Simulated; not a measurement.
# RhTi, a composed functional: a self-consistent calculation at fixed positions

Program: an electronic-structure code (development build), plane waves with its own PAW datasets. The cell is a known structure type with other elements put in, at an estimated volume. It was generated, and needn't be a real material.

## Input

Lengths are in Å, energies in eV and positions fractional. Keys for the starting density, mixing and convergence are left out.

```yaml
crystal:
  lattice:
    - [2.97608, 0.0, 0.0]
    - [0.0, 2.97608, 0.0]
    - [0.0, 0.0, 3.322136]
  atoms:
    - { symbol: Rh, position: [0.5, 0.5, 0.5] }
    - { symbol: Ti, position: [0.0, 0.0, 0.0] }
kpoints:
  mp_grid: { grid: [6, 6, 5], shift: [0.0, 0.0, 0.0] }
magnetization:
  spin_polarized: false
scf:
  occupations: { method: fermi_dirac }
  lower_state_search: "off"
hamiltonian:
  pseudopotentials: { kind: paw }
  xc: { exchange: r2scan, correlation: pbe }
basis:
  ecutwfc: 500
```

## Result

- Free energy: -8920.3565 eV per cell, -4460.1782 eV per atom (its zero depends on the PAW datasets)
- Energy extrapolated to zero smearing: -8920.3175 eV per cell
- Valence electrons: 29
- k-points at the start of the run: 30
- Spin: not polarised

Electrons near each atom are the smooth valence density's integral over a sphere (radii in Å: Rh 1.40, Ti 1.40). The spheres may overlap, only waves up to 11 Å⁻¹ are summed, and the values aren't ionic charges.

| Atom | Electrons |
|---|---|
| Rh 1 | 16.47 |
| Ti 2 | 11.05 |

Long-wave Fourier components of the smooth valence density, as its integral over the cell times exp(-iG·r), in electrons:

| h k l | d, Å | Re | Im |
|---|---|---|---|
| 0 0 1 | 3.322 | -3.77 | 0.00 |
| 0 1 0 | 2.976 | -3.47 | 0.00 |
| 1 0 0 | 2.976 | -3.47 | 0.00 |
| 0 1 1 | 2.217 | 13.1 | 0.00 |
| 0 1 -1 | 2.217 | 13.1 | 0.00 |
| 1 0 1 | 2.217 | 13.1 | 0.00 |
| 1 0 -1 | 2.217 | 13.1 | 0.00 |
| 1 1 0 | 2.104 | 12.3 | 0.00 |
| 1 -1 0 | 2.104 | 12.3 | 0.00 |
| 1 1 1 | 1.778 | -1.33 | 0.00 |
| 1 1 -1 | 1.778 | -1.33 | 0.00 |
| 1 -1 1 | 1.778 | -1.33 | 0.00 |
| 1 -1 -1 | 1.778 | -1.33 | 0.00 |
| 0 0 2 | 1.661 | 8.30 | 0.00 |

This state isn't known to be the ground state.
